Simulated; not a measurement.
# F6CdTi, LDA with spin-orbit coupling: a self-consistent calculation at fixed positions

Program: an electronic-structure code (development build), plane waves with its own PAW datasets. The cell is strained, with displaced atoms. It was generated, and needn't be a real material.

## Input

Lengths are in Å, energies in eV and positions fractional. Keys for the starting density, mixing and convergence are left out.

```yaml
crystal:
  lattice:
    - [5.438542, -0.001973, 0.013151]
    - [-2.72098, 4.710792, 0.002625]
    - [-2.708235, 1.580297, 4.803114]
  atoms:
    - { symbol: F, position: [0.325098, 0.920666, 0.181914] }
    - { symbol: F, position: [0.076831, 0.248226, 0.204902] }
    - { symbol: F, position: [0.800497, 0.620183, 0.206591] }
    - { symbol: F, position: [0.561926, 0.036826, 0.779172] }
    - { symbol: F, position: [0.913674, 0.787586, 0.73841] }
    - { symbol: F, position: [0.183755, 0.409242, 0.749002] }
    - { symbol: Cd, position: [0.997251, 0.983815, 0.039497] }
    - { symbol: Ti, position: [0.502692, 0.530133, 0.521463], spin: 1, spin_axis: [1.0, -0.00036, 0.00242] }
kpoints:
  mp_grid: { grid: [4, 4, 4], shift: [0.5, 0.5, 0.0] }
magnetization:
  noncollinear: true
  spin_orbit: true
scf:
  occupations: { method: gaussian, width: 0.0276 }
hamiltonian:
  pseudopotentials: { kind: paw_fr }
  xc: lda
basis:
  ecutwfc: 420
```

## Result

- Free energy: -15328.2985 eV per cell, -1916.0373 eV per atom (its zero depends on the PAW datasets)
- Energy extrapolated to zero smearing: -15328.2985 eV per cell
- Valence electrons: 74
- k-points at the start of the run: 64
- Spin: spinor wavefunctions
- Total spin moment of the cell: about (0.0, 0.0, 0.0) μB

Electrons near each atom are the smooth valence density's integral over a sphere (radii in Å: F 0.96, Cd 1.40, Ti 1.40). The spheres may overlap, only waves up to 11 Å⁻¹ are summed, and the values aren't ionic charges. The spin moments are the program's own, under a smooth weight round each atom that overlaps its neighbours', so an atom can show some of a neighbour's spin and they needn't add up to the total.

| Atom | Electrons | Spin moment (x, y, z), μB |
|---|---|---|
| F 1 | 6.81 | -0.05, 0.00, 0.00 |
| F 2 | 6.70 | -0.02, 0.00, 0.00 |
| F 3 | 6.78 | -0.06, 0.01, 0.00 |
| F 4 | 6.56 | -0.03, 0.00, 0.00 |
| F 5 | 6.59 | -0.01, 0.00, 0.00 |
| F 6 | 6.57 | -0.03, 0.00, 0.00 |
| Cd 7 | 20.50 | -0.10, 0.01, 0.00 |
| Ti 8 | 10.07 | 0.24, -0.02, 0.01 |

Long-wave Fourier components of the smooth valence density, as the integral over the cell of the density times exp(-iG·r), in electrons:

| h k l | d, Å | Re | Im |
|---|---|---|---|
| 0 0 1 | 4.807 | 13.9 | -1.90 |
| 1 0 0 | 4.484 | 14.2 | -2.25 |
| 1 -1 -1 | 4.475 | 11.7 | 0.48 |
| 0 1 0 | 4.472 | 10.8 | 5.55 |
| 0 1 1 | 3.950 | 24.7 | -3.42 |
| 1 -1 0 | 3.948 | 23.1 | -0.78 |
| 1 0 -1 | 3.931 | 24.4 | 6.21 |
| 1 0 1 | 2.871 | 17.2 | -7.23 |
| 1 -1 -2 | 2.860 | 20.3 | 9.63 |
| 0 1 -1 | 2.857 | 21.1 | 2.77 |
| 1 -2 -1 | 2.720 | 0.54 | 2.73 |
| 2 -1 -1 | 2.719 | 10.7 | 1.04 |
| 1 1 0 | 2.718 | 2.06 | -1.32 |
| 0 1 2 | 2.464 | 5.90 | -2.79 |

This state isn't known to be the ground state.
